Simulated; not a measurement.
# I2H8B2, PBE: a self-consistent calculation at fixed positions

Program: an electronic-structure code (development build), plane waves with its own PAW datasets. The cell is a known structure type with other elements put in, at an estimated volume. It was generated, and needn't be a real material.

## Input

Lengths are in Å, energies in eV and positions fractional. Keys for the starting density, mixing and convergence are left out.

```yaml
crystal:
  lattice:
    - [4.797849, 0.0, 0.0]
    - [0.0, 4.797849, 0.0]
    - [0.0, 0.0, 6.730982]
  atoms:
    - { symbol: I, position: [0.75, 0.25, 0.25] }
    - { symbol: I, position: [0.25, 0.75, 0.75] }
    - { symbol: H, position: [0.25, 0.54, 0.144] }
    - { symbol: H, position: [0.96, 0.25, 0.644] }
    - { symbol: H, position: [0.25, 0.96, 0.144] }
    - { symbol: H, position: [0.54, 0.25, 0.644] }
    - { symbol: H, position: [0.75, 0.46, 0.856] }
    - { symbol: H, position: [0.46, 0.75, 0.356] }
    - { symbol: H, position: [0.75, 0.04, 0.856] }
    - { symbol: H, position: [0.04, 0.75, 0.356] }
    - { symbol: B, position: [0.75, 0.25, 0.75] }
    - { symbol: B, position: [0.25, 0.75, 0.25] }
kpoints:
  mp_grid: { grid: [4, 4, 3], shift: [0.0, 0.0, 0.5] }
magnetization:
  spin_polarized: false
scf:
  occupations: { method: fermi_dirac }
  lower_state_search: "off"
hamiltonian:
  pseudopotentials: { kind: paw }
  xc: pbe
basis:
  ecutwfc: 420
```

## Result

- Free energy: -15459.1271 eV per cell, -1288.2606 eV per atom (its zero depends on the PAW datasets)
- Energy extrapolated to zero smearing: -15459.0159 eV per cell
- Valence electrons: 48
- k-points at the start of the run: 12
- Spin: not polarised

Electrons near each atom are the smooth valence density's integral over a sphere (radii in Å: I 1.40, H 0.66, B 1.15). The spheres may overlap, only waves up to 11 Å⁻¹ are summed, and the values aren't ionic charges.

| Atom | Electrons |
|---|---|
| I 1 | 14.81 |
| I 2 | 14.81 |
| H 3 | 0.73 |
| H 4 | 0.73 |
| H 5 | 0.73 |
| H 6 | 0.73 |
| H 7 | 0.73 |
| H 8 | 0.73 |
| H 9 | 0.73 |
| H 10 | 0.73 |
| B 11 | 3.41 |
| B 12 | 3.41 |

Long-wave Fourier components of the smooth valence density, as its integral over the cell times exp(-iG·r), in electrons:

| h k l | d, Å | Re | Im |
|---|---|---|---|
| 0 1 1 | 3.907 | -17.3 | 0.00 |
| 0 1 -1 | 3.907 | 17.3 | 0.00 |
| 1 0 1 | 3.907 | 17.3 | 0.00 |
| 1 0 -1 | 3.907 | -17.3 | 0.00 |
| 1 1 0 | 3.393 | 26.9 | 0.00 |
| 1 -1 0 | 3.393 | -26.9 | 0.00 |
| 0 0 2 | 3.365 | -26.8 | 0.00 |
| 0 1 2 | 2.755 | -1.79 | 0.00 |
| 0 1 -2 | 2.755 | 1.79 | 0.00 |
| 1 0 2 | 2.755 | -1.79 | 0.00 |
| 1 0 -2 | 2.755 | 1.79 | 0.00 |
| 0 2 0 | 2.399 | -18.2 | 0.00 |
| 2 0 0 | 2.399 | -18.2 | 0.00 |
| 1 1 2 | 2.389 | -18.1 | 0.00 |

This state isn't known to be the ground state.
